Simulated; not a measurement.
# CoCr2Cl4, PBE: a self-consistent calculation at fixed positions

Program: an electronic-structure code (development build), plane waves with its own PAW datasets. The cell is a known structure type with other elements put in, at an estimated volume. It was generated, and needn't be a real material.

## Input

Lengths are in Å, energies in eV and positions fractional. Keys for the starting density, mixing and convergence are left out.

```yaml
crystal:
  lattice:
    - [0.0, 3.65045657, 0.0]
    - [6.34026572, 0.0, 0.0]
    - [-3.06118537, 1.82522829, -5.94433037]
  atoms:
    - { symbol: Co, position: [0.5, 0.5, 0.0] }
    - { symbol: Cr, position: [0.242, 0.7673, 0.516] }
    - { symbol: Cr, position: [0.758, 0.2327, 0.484] }
    - { symbol: Cl, position: [0.87, 0.478, 0.26] }
    - { symbol: Cl, position: [0.13, 0.522, 0.74] }
    - { symbol: Cl, position: [0.381, 0.942, 0.238] }
    - { symbol: Cl, position: [0.619, 0.058, 0.762] }
kpoints:
  mp_grid: { grid: [5, 3, 3], shift: [0.5, 0.5, 0.0] }
magnetization:
  spin_polarized: false
scf:
  occupations: { method: gaussian, width: 0.2324 }
  lower_state_search: "off"
hamiltonian:
  pseudopotentials: { kind: paw }
  xc: pbe
basis:
  ecutwfc: 420
```

## Result

- Free energy: -16197.8786 eV per cell, -2313.9827 eV per atom (its zero depends on the PAW datasets)
- Energy extrapolated to zero smearing: -16197.6311 eV per cell
- Valence electrons: 73
- k-points at the start of the run: 23
- Spin: not polarised

Electrons near each atom are the smooth valence density's integral over a sphere (radii in Å: Co 1.39, Cr 1.40, Cl 1.28). The spheres may overlap, only waves up to 11 Å⁻¹ are summed, and the values aren't ionic charges.

| Atom | Electrons |
|---|---|
| Co 1 | 16.23 |
| Cr 2 | 12.94 |
| Cr 3 | 12.94 |
| Cl 4 | 6.24 |
| Cl 5 | 6.24 |
| Cl 6 | 6.22 |
| Cl 7 | 6.22 |

Long-wave Fourier components of the smooth valence density, as its integral over the cell times exp(-iG·r), in electrons:

| h k l | d, Å | Re | Im |
|---|---|---|---|
| 0 0 1 | 5.944 | -8.89 | 0.00 |
| 0 1 0 | 5.637 | -13.4 | 0.00 |
| 0 1 -1 | 5.552 | -16.5 | 0.00 |
| 1 0 0 | 3.490 | -12.9 | 0.00 |
| 1 0 1 | 3.490 | -12.9 | 0.00 |
| 0 1 1 | 3.388 | -14.6 | 0.00 |
| 0 1 -2 | 3.333 | -15.1 | 0.00 |
| 0 2 -1 | 3.170 | 25.2 | 0.00 |
| 1 1 0 | 3.163 | 24.7 | 0.00 |
| 1 -1 1 | 3.163 | 24.7 | 0.00 |
| 0 0 2 | 2.972 | 17.3 | 0.00 |
| 0 2 0 | 2.818 | 5.43 | 0.00 |
| 1 1 1 | 2.803 | -16.1 | 0.00 |
| 1 -1 0 | 2.803 | -16.1 | 0.00 |

This state isn't known to be the ground state.
